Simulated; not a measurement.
# B12Pb4, r2SCAN: a self-consistent calculation at fixed positions

Program: an electronic-structure code (development build), plane waves with its own PAW datasets. The cell is a slab in vacuum. It was generated, and needn't be a real material.

## Input

Lengths are in Å, energies in eV and positions fractional. Keys for the starting density, mixing and convergence are left out.

```yaml
crystal:
  lattice:
    - [8.89334, 0.0, 0.0]
    - [0.05526, 3.211734, 0.0]
    - [0.0, 0.0, 23.64409528]
  atoms:
    - { symbol: B, position: [0.854187, 0.943788, 0.48063657] }
    - { symbol: B, position: [0.122228, 0.442507, 0.56049311] }
    - { symbol: B, position: [0.629332, 0.987019, 0.64050221] }
    - { symbol: B, position: [0.360501, 0.522932, 0.39963015] }
    - { symbol: B, position: [0.122299, 0.984042, 0.42677214] }
    - { symbol: B, position: [0.845671, 0.448329, 0.60971906] }
    - { symbol: B, position: [0.354814, 0.012672, 0.58520306] }
    - { symbol: B, position: [0.626516, 0.50276, 0.45644923] }
    - { symbol: B, position: [0.881856, 0.960104, 0.36291093] }
    - { symbol: B, position: [0.122091, 0.470025, 0.35949779] }
    - { symbol: B, position: [0.609436, 0.999331, 0.52568252] }
    - { symbol: B, position: [0.370764, 0.517919, 0.51589511] }
    - { symbol: Pb, position: [0.951485, 0.281314, 0.42369415] }
    - { symbol: Pb, position: [0.026756, 0.762285, 0.61423339] }
    - { symbol: Pb, position: [0.529706, 0.67843, 0.58109366] }
    - { symbol: Pb, position: [0.458465, 0.225639, 0.4596035] }
kpoints:
  mp_grid: { grid: [2, 6, 1], shift: [0.0, 0.0, 0.0] }
magnetization:
  spin_polarized: false
scf:
  occupations: { method: fermi_dirac, width: 0.0254 }
  lower_state_search: "off"
hamiltonian:
  pseudopotentials: { kind: paw }
  xc: r2scan
efield:
  axis: 3
  dipole_correction: true
basis:
  ecutwfc: 500
```

## Result

- Free energy: -49494.1934 eV per cell, -3093.3871 eV per atom (its zero depends on the PAW datasets)
- Energy extrapolated to zero smearing: -49494.1834 eV per cell
- Valence electrons: 92
- k-points at the start of the run: 8
- Spin: not polarised

Electrons near each atom are the smooth valence density's integral over a sphere (radii in Å: B 1.15, Pb 1.40). The spheres may overlap, only waves up to 11 Å⁻¹ are summed, and the values aren't ionic charges.

| Atom | Electrons |
|---|---|
| B 1 | 2.56 |
| B 2 | 2.73 |
| B 3 | 2.51 |
| B 4 | 2.56 |
| B 5 | 2.96 |
| B 6 | 2.57 |
| B 7 | 2.75 |
| B 8 | 3.03 |
| B 9 | 2.61 |
| B 10 | 2.27 |
| B 11 | 3.18 |
| B 12 | 3.21 |
| Pb 13 | 13.26 |
| Pb 14 | 12.76 |
| Pb 15 | 13.31 |
| Pb 16 | 13.47 |

Long-wave Fourier components of the smooth valence density, as its integral over the cell times exp(-iG·r), in electrons:

| h k l | d, Å | Re | Im |
|---|---|---|---|
| 0 0 1 | 23.644 | -78.0 | 4.76 |
| 0 0 2 | 11.822 | 43.6 | -5.98 |
| 1 0 0 | 8.892 | -0.19 | 0.81 |
| 1 0 1 | 8.323 | 2.02 | -4.40 |
| 1 0 -1 | 8.323 | 4.78 | 3.59 |
| 0 0 3 | 7.881 | -6.07 | 2.06 |
| 1 0 2 | 7.106 | -9.35 | 6.10 |
| 1 0 -2 | 7.106 | -12.1 | -6.85 |
| 0 0 4 | 5.911 | -19.3 | 5.68 |
| 1 0 3 | 5.898 | 17.1 | -6.34 |
| 1 0 -3 | 5.898 | 16.8 | 7.81 |
| 1 0 4 | 4.923 | -19.8 | 6.05 |
| 1 0 -4 | 4.923 | -15.9 | -6.69 |
| 0 0 5 | 4.729 | 27.2 | -13.8 |

This state isn't known to be the ground state.
